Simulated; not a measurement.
# Si2La2Ru2, a composed functional: a self-consistent calculation at fixed positions

Program: an electronic-structure code (development build), plane waves with its own PAW datasets. The cell is strained, with displaced atoms. It was generated, and needn't be a real material.

## Input

Lengths are in Å, energies in eV and positions fractional. Keys for the starting density, mixing and convergence are left out.

```yaml
crystal:
  lattice:
    - [4.170644, -0.028501, 0.044699]
    - [-0.028501, 4.254528, 0.012388]
    - [0.075132, 0.020823, 7.015774]
  atoms:
    - { symbol: Si, position: [0.257567, 0.263742, 0.187691] }
    - { symbol: Si, position: [0.741922, 0.749872, 0.827382] }
    - { symbol: La, position: [0.233842, 0.222587, 0.671125] }
    - { symbol: La, position: [0.730843, 0.759915, 0.332032] }
    - { symbol: Ru, position: [0.772478, 0.266943, 0.991029] }
    - { symbol: Ru, position: [0.264405, 0.760948, 0.99031] }
kpoints:
  mp_grid: { grid: [3, 3, 2], shift: [0, 0, 0] }
magnetization:
  spin_polarized: false
scf:
  occupations: { method: fermi_dirac }
hamiltonian:
  pseudopotentials: { kind: paw }
  xc:
    exchange: pbe
    correlation: pbe
    exx: { coeff: 0.466, omega: 0.274 }
basis:
  ecutwfc: 420
```

## Result

The hybrid ran on the mesh above. Its free energy and density were then corrected to a 4×4×3 mesh, by adding the change that a PBE run showed between the two meshes.

- Free energy: -25559.5788 eV per cell, -4259.9298 eV per atom (its zero depends on the PAW datasets)
- Valence electrons: 62
- k-points at the start of the run: 10
- Spin: not polarised

Electrons near each atom are the smooth valence density's integral over a sphere (radii in Å: Si 1.40, La 1.40, Ru 1.40). The spheres may overlap, only waves up to 11 Å⁻¹ are summed, and the values aren't ionic charges.

| Atom | Electrons |
|---|---|
| Si 1 | 3.57 |
| Si 2 | 3.90 |
| La 3 | 8.24 |
| La 4 | 8.19 |
| Ru 5 | 15.44 |
| Ru 6 | 15.46 |

Long-wave Fourier components of the smooth valence density, as its integral over the cell times exp(-iG·r), in electrons:

| h k l | d, Å | Re | Im |
|---|---|---|---|
| 0 0 1 | 7.014 | 23.3 | 1.67 |
| 0 1 0 | 4.254 | 0.84 | 0.11 |
| 1 0 0 | 4.170 | 0.29 | -0.10 |
| 0 1 1 | 3.647 | 4.97 | 0.72 |
| 0 1 -1 | 3.628 | -7.09 | -0.56 |
| 1 0 1 | 3.619 | 6.68 | 1.08 |
| 1 0 -1 | 3.551 | -5.48 | -1.03 |
| 0 0 2 | 3.507 | 14.2 | 2.90 |
| 1 -1 0 | 2.998 | -9.39 | 1.10 |
| 1 1 0 | 2.958 | 9.06 | -5.06 |
| 1 -1 1 | 2.768 | -19.8 | -0.62 |
| 1 -1 -1 | 2.746 | -21.0 | 1.35 |
| 1 1 1 | 2.745 | 20.9 | -2.03 |
| 0 1 2 | 2.714 | -7.32 | -0.09 |

This state isn't known to be the ground state.
